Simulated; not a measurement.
# SeNi5, a composed functional: a self-consistent calculation at fixed positions

Program: an electronic-structure code (development build), plane waves with its own PAW datasets. The cell is a known structure type with other elements put in, then strained and with its atoms displaced. It was generated, and needn't be a real material.

## Input

Lengths are in Å, energies in eV and positions fractional. Keys for the starting density, mixing and convergence are left out.

```yaml
crystal:
  lattice:
    - [2.338594, 4.085251, -0.00478]
    - [-2.38909, 4.114405, -0.019446]
    - [0.011781, -0.011236, 3.903321]
  atoms:
    - { symbol: Se, position: [0.89029, 0.023839, 0.983706] }
    - { symbol: Ni, position: [0.549189, 0.465644, 0.48788] }
    - { symbol: Ni, position: [0.538296, 0.953803, 0.594077] }
    - { symbol: Ni, position: [0.023531, 0.441911, 0.476492] }
    - { symbol: Ni, position: [0.287863, 0.367747, 0.021439] }
    - { symbol: Ni, position: [0.683343, 0.641981, 0.0131] }
kpoints:
  mp_grid: { grid: [5, 5, 5], shift: [0.5, 0.0, 0.5] }
magnetization:
  spin_polarized: false
scf:
  occupations: { method: cold, width: 0.1557 }
  lower_state_search: "off"
hamiltonian:
  pseudopotentials: { kind: paw }
  xc:
    exchange: { pbe: { weight: 1.0, kappa: 0.844, mu: 0.1561 } }
    correlation: pbesol
basis:
  ecutwfc: 420
```

## Result

- Free energy: -34535.2337 eV per cell, -5755.8723 eV per atom (its zero depends on the PAW datasets)
- Energy extrapolated to zero smearing: -34535.2296 eV per cell
- Valence electrons: 106
- k-points at the start of the run: 63
- Spin: not polarised

Electrons near each atom are the smooth valence density's integral over a sphere (radii in Å: Se 1.40, Ni 1.38). The spheres may overlap, only waves up to 11 Å⁻¹ are summed, and the values aren't ionic charges.

| Atom | Electrons |
|---|---|
| Se 1 | 14.98 |
| Ni 2 | 18.04 |
| Ni 3 | 18.09 |
| Ni 4 | 18.19 |
| Ni 5 | 18.04 |
| Ni 6 | 18.21 |

Long-wave Fourier components of the smooth valence density, as its integral over the cell times exp(-iG·r), in electrons:

| h k l | d, Å | Re | Im |
|---|---|---|---|
| 0 1 0 | 4.117 | -22.0 | -5.62 |
| 1 1 0 | 4.099 | -19.7 | 0.07 |
| 1 0 0 | 4.074 | -14.3 | 13.2 |
| 0 0 1 | 3.903 | -0.19 | 3.04 |
| 0 1 -1 | 2.844 | 11.1 | -9.47 |
| 1 1 -1 | 2.835 | 6.31 | 13.1 |
| 1 0 1 | 2.822 | 6.62 | -5.29 |
| 0 1 1 | 2.821 | 4.35 | 16.1 |
| 1 1 1 | 2.819 | 5.92 | 4.94 |
| 1 0 -1 | 2.815 | 12.9 | 7.58 |
| 1 2 0 | 2.379 | 18.8 | 5.29 |
| 1 -1 0 | 2.364 | 17.6 | 15.2 |
| 2 1 0 | 2.354 | 14.9 | 13.5 |
| 0 2 0 | 2.059 | 31.1 | 15.3 |

This state isn't known to be the ground state.
